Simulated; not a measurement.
# KCo2Se2, PBE +U with spin-orbit coupling: a self-consistent calculation at fixed positions

Program: an electronic-structure code (development build), plane waves with its own PAW datasets. The cell is a known structure type with other elements put in, then strained and with its atoms displaced. It was generated, and needn't be a real material.

## Input

Lengths are in Å, energies in eV and positions fractional. Keys for the starting density, mixing and convergence are left out.

```yaml
crystal:
  lattice:
    - [-0.036044, 3.851119, 0.067294]
    - [3.906079, -0.036044, 0.018076]
    - [1.904006, 1.792087, -6.30819]
  atoms:
    - { symbol: K, position: [0.966734, 0.952594, 0.018475] }
    - { symbol: Co, position: [0.714528, 0.225651, 0.510454], spin: 3, spin_axis: [0.27883, 0.26244, -0.92379] }
    - { symbol: Co, position: [0.263243, 0.814058, 0.477732], spin: -3, spin_axis: [0.27883, 0.26244, -0.92379] }
    - { symbol: Se, position: [0.335637, 0.365753, 0.281852] }
    - { symbol: Se, position: [0.629898, 0.661284, 0.699804] }
kpoints:
  mp_grid: { grid: [5, 5, 3], shift: [0.0, 0.0, 0.0] }
magnetization:
  noncollinear: true
  spin_orbit: true
scf:
  occupations: { method: fermi_dirac }
hamiltonian:
  pseudopotentials: { kind: paw_fr }
  xc: pbe
  hubbard:
    projectors: all-electron-ortho-atomic
    sites: [{ species: Co, l: d, u: 3.53, j: 0.49 }]
basis:
  ecutwfc: 420
```

## Result

- Free energy: -22727.7383 eV per cell, -4545.5477 eV per atom (its zero depends on the PAW datasets)
- Energy extrapolated to zero smearing: -22727.7095 eV per cell
- Valence electrons: 75
- k-points at the start of the run: 75
- Spin: spinor wavefunctions
- Total spin moment of the cell: about (0.0, 0.0, 0.0) μB

Electrons near each atom are the smooth valence density's integral over a sphere (radii in Å: K 1.40, Co 1.39, Se 1.40). The spheres may overlap, only waves up to 11 Å⁻¹ are summed, and the values aren't ionic charges. The spin moments are the program's own, under a smooth weight round each atom that overlaps its neighbours', so an atom can show some of a neighbour's spin and they needn't add up to the total.

| Atom | Electrons | Spin moment (x, y, z), μB |
|---|---|---|
| K 1 | 7.91 | 0.00, 0.00, 0.00 |
| Co 2 | 16.92 | 0.25, -1.41, -0.85 |
| Co 3 | 16.96 | -0.26, 1.39, 0.87 |
| Se 4 | 15.44 | -0.01, 0.03, 0.02 |
| Se 5 | 15.44 | 0.01, -0.03, -0.01 |

Eigenvalues of the Hubbard occupation matrices (spin and orbital together):

- Co 2 3d: 0.13 0.16 0.79 0.92 0.96 0.96 0.97 0.97 0.97 0.98
- Co 3 3d: 0.13 0.18 0.79 0.92 0.96 0.96 0.97 0.97 0.97 0.98

Long-wave Fourier components of the smooth valence density, as its integral over the cell times exp(-iG·r), in electrons:

| h k l | d, Å | Re | Im |
|---|---|---|---|
| 0 0 1 | 6.348 | -31.1 | -2.48 |
| 0 1 0 | 3.743 | -1.54 | 2.09 |
| 0 1 1 | 3.722 | -14.3 | 1.92 |
| 1 0 0 | 3.720 | -13.1 | -0.67 |
| 1 0 1 | 3.647 | -7.67 | -1.79 |
| 0 0 2 | 3.174 | 10.8 | -1.60 |
| 1 0 -1 | 2.899 | 30.6 | 2.76 |
| 0 1 -1 | 2.884 | 14.9 | 0.63 |
| 0 1 2 | 2.856 | 25.9 | 0.82 |
| 1 0 2 | 2.798 | 24.5 | 4.30 |
| 1 -1 0 | 2.768 | 1.44 | -1.07 |
| 1 1 1 | 2.716 | 1.93 | 3.80 |
| 1 -1 -1 | 2.554 | 22.2 | 3.08 |
| 1 1 0 | 2.526 | 19.1 | 0.77 |

This state isn't known to be the ground state.
